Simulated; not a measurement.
# O6Cu4Sr2, PBE +U: a self-consistent calculation at fixed positions

Program: an electronic-structure code (development build), plane waves with its own PAW datasets. The cell matches entry 4124613 of the Crystallography Open Database, at 1.002 times its volume per atom.

## Input

Lengths are in Å, energies in eV and positions fractional. Keys for the starting density, mixing and convergence are left out.

```yaml
crystal:
  lattice:
    - [3.93404894, 0.0, 0.0]
    - [1.96702447, -5.78549264, -3.49504218]
    - [1.96702447, 5.78549264, -3.49504218]
  atoms:
    - { symbol: O, position: [0.0, 0.5, 0.5] }
    - { symbol: O, position: [0.5, 0.0, 0.0] }
    - { symbol: Cu, position: [0.0, 0.6658, 0.3342], spin: 1.0 }
    - { symbol: Cu, position: [0.5, 0.1658, 0.8342], spin: 1.0 }
    - { symbol: Cu, position: [0.0, 0.3342, 0.6658], spin: 1.0 }
    - { symbol: Cu, position: [0.5, 0.8342, 0.1658], spin: 1.0 }
    - { symbol: O, position: [0.0, 0.8301, 0.1699] }
    - { symbol: O, position: [0.5, 0.3301, 0.6699] }
    - { symbol: O, position: [0.0, 0.1699, 0.8301] }
    - { symbol: O, position: [0.5, 0.6699, 0.3301] }
    - { symbol: Sr, position: [0.25, 0.75, 0.75] }
    - { symbol: Sr, position: [0.75, 0.25, 0.25] }
kpoints:
  mp_grid: { grid: [5, 3, 3], shift: [0.0, 0.0, 0.0] }
magnetization:
  spin_polarized: true
scf:
  occupations: { method: fermi_dirac }
hamiltonian:
  pseudopotentials: { kind: paw }
  xc: pbe
  hubbard:
    projectors: all-electron-ortho-atomic
    sites: [{ species: Cu, l: d, u_eff: 2.05 }]
basis:
  ecutwfc: 420
```

## Result

- Free energy: -36992.8415 eV per cell, -3082.7368 eV per atom (its zero depends on the PAW datasets)
- Energy extrapolated to zero smearing: -36992.7733 eV per cell
- Valence electrons: 132
- k-points at the start of the run: 16
- Spin: collinear
- Total spin moment of the cell: about 0.7 μB

Electrons near each atom are the smooth valence density's integral over a sphere (radii in Å: O 0.95, Cu 1.40, Sr 1.40). The spheres may overlap, only waves up to 11 Å⁻¹ are summed, and the values aren't ionic charges. The spin moments are the program's own, from other spheres that don't overlap.

| Atom | Electrons | Spin moment, μB |
|---|---|---|
| O 1 | 5.68 | 0.02 |
| O 2 | 5.68 | 0.02 |
| Cu 3 | 19.18 | 0.11 |
| Cu 4 | 19.18 | 0.11 |
| Cu 5 | 19.18 | 0.11 |
| Cu 6 | 19.18 | 0.11 |
| O 7 | 5.65 | 0.04 |
| O 8 | 5.65 | 0.04 |
| O 9 | 5.65 | 0.04 |
| O 10 | 5.65 | 0.04 |
| Sr 11 | 8.16 | 0.00 |
| Sr 12 | 8.16 | 0.00 |

Long-wave Fourier components of the smooth valence density, as its integral over the cell times exp(-iG·r), in electrons:

| h k l | d, Å | Re | Im |
|---|---|---|---|
| 0 1 -1 | 5.785 | -19.4 | 0.00 |
| 1 0 1 | 3.725 | -20.4 | 0.00 |
| 1 1 0 | 3.725 | -20.4 | 0.00 |
| 0 1 1 | 3.495 | 79.8 | 0.00 |
| 0 0 2 | 2.991 | -38.0 | 0.00 |
| 0 2 0 | 2.991 | -38.0 | 0.00 |
| 0 2 -2 | 2.893 | -19.2 | 0.00 |
| 1 2 -1 | 2.754 | 38.5 | 0.00 |
| 1 -1 2 | 2.754 | 38.5 | 0.00 |
| 1 0 -1 | 2.549 | -34.8 | 0.00 |
| 1 -1 0 | 2.549 | -34.8 | 0.00 |
| 1 1 2 | 2.549 | -34.8 | 0.00 |
| 1 2 1 | 2.549 | -34.8 | 0.00 |
| 0 3 -1 | 2.228 | -30.6 | 0.00 |

This state isn't known to be the ground state.
